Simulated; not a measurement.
# Ru2Ce2Si2, r2SCAN: a self-consistent calculation at fixed positions

Program: an electronic-structure code (development build), plane waves with its own PAW datasets. The cell is strained, with displaced atoms. It was generated, and needn't be a real material.

## Input

Lengths are in Å, energies in eV and positions fractional. Keys for the starting density, mixing and convergence are left out.

```yaml
crystal:
  lattice:
    - [4.33794, 0.024629, 0.045363]
    - [0.024629, 4.271428, -0.082724]
    - [0.074513, -0.135883, 6.870038]
  atoms:
    - { symbol: Ru, position: [0.706259, 0.211966, 0.006909] }
    - { symbol: Ru, position: [0.262189, 0.72387, 0.99458] }
    - { symbol: Ce, position: [0.227947, 0.226242, 0.661805] }
    - { symbol: Ce, position: [0.72145, 0.752891, 0.325069] }
    - { symbol: Si, position: [0.243568, 0.262653, 0.164167] }
    - { symbol: Si, position: [0.780658, 0.748193, 0.839363] }
kpoints:
  mp_grid: { grid: [4, 4, 3], shift: [0.5, 0.5, 0.5] }
magnetization:
  spin_polarized: true
scf:
  occupations: { method: fermi_dirac }
hamiltonian:
  pseudopotentials: { kind: paw }
  xc: r2scan
basis:
  ecutwfc: 500
```

## Result

- Free energy: -26243.1470 eV per cell, -4373.8578 eV per atom (its zero depends on the PAW datasets)
- Energy extrapolated to zero smearing: -26243.0442 eV per cell
- Valence electrons: 64
- k-points at the start of the run: 24
- Spin: collinear
- Total spin moment of the cell: about 2.8 μB

Electrons near each atom are the smooth valence density's integral over a sphere (radii in Å: Ru 1.40, Ce 1.40, Si 1.40). The spheres may overlap, only waves up to 11 Å⁻¹ are summed, and the values aren't ionic charges. The spin moments are the program's own, from other spheres that don't overlap.

| Atom | Electrons | Spin moment, μB |
|---|---|---|
| Ru 1 | 15.48 | -0.03 |
| Ru 2 | 15.44 | -0.04 |
| Ce 3 | 9.31 | 1.08 |
| Ce 4 | 9.34 | 1.03 |
| Si 5 | 3.83 | -0.01 |
| Si 6 | 3.81 | -0.01 |

Long-wave Fourier components of the smooth valence density, as its integral over the cell times exp(-iG·r), in electrons:

| h k l | d, Å | Re | Im |
|---|---|---|---|
| 0 0 1 | 6.865 | 22.7 | -0.57 |
| 1 0 0 | 4.337 | -4.10 | -0.51 |
| 0 1 0 | 4.269 | 1.89 | 0.27 |
| 1 0 1 | 3.703 | 4.72 | 2.15 |
| 0 1 -1 | 3.691 | -6.52 | 0.02 |
| 1 0 -1 | 3.631 | -12.1 | -1.96 |
| 0 1 1 | 3.563 | 6.79 | 1.17 |
| 0 0 2 | 3.433 | 14.2 | -0.66 |
| 1 1 0 | 3.061 | 6.98 | 4.01 |
| 1 -1 0 | 3.024 | -7.92 | 2.75 |
| 1 -1 1 | 2.812 | -20.1 | 1.50 |
| 1 1 -1 | 2.809 | 19.4 | 6.10 |
| 1 1 1 | 2.782 | 20.2 | 6.51 |
| 0 1 -2 | 2.728 | 9.45 | 0.30 |

This state isn't known to be the ground state. An open f shell has many self-consistent states, and a run often ends in a higher one.
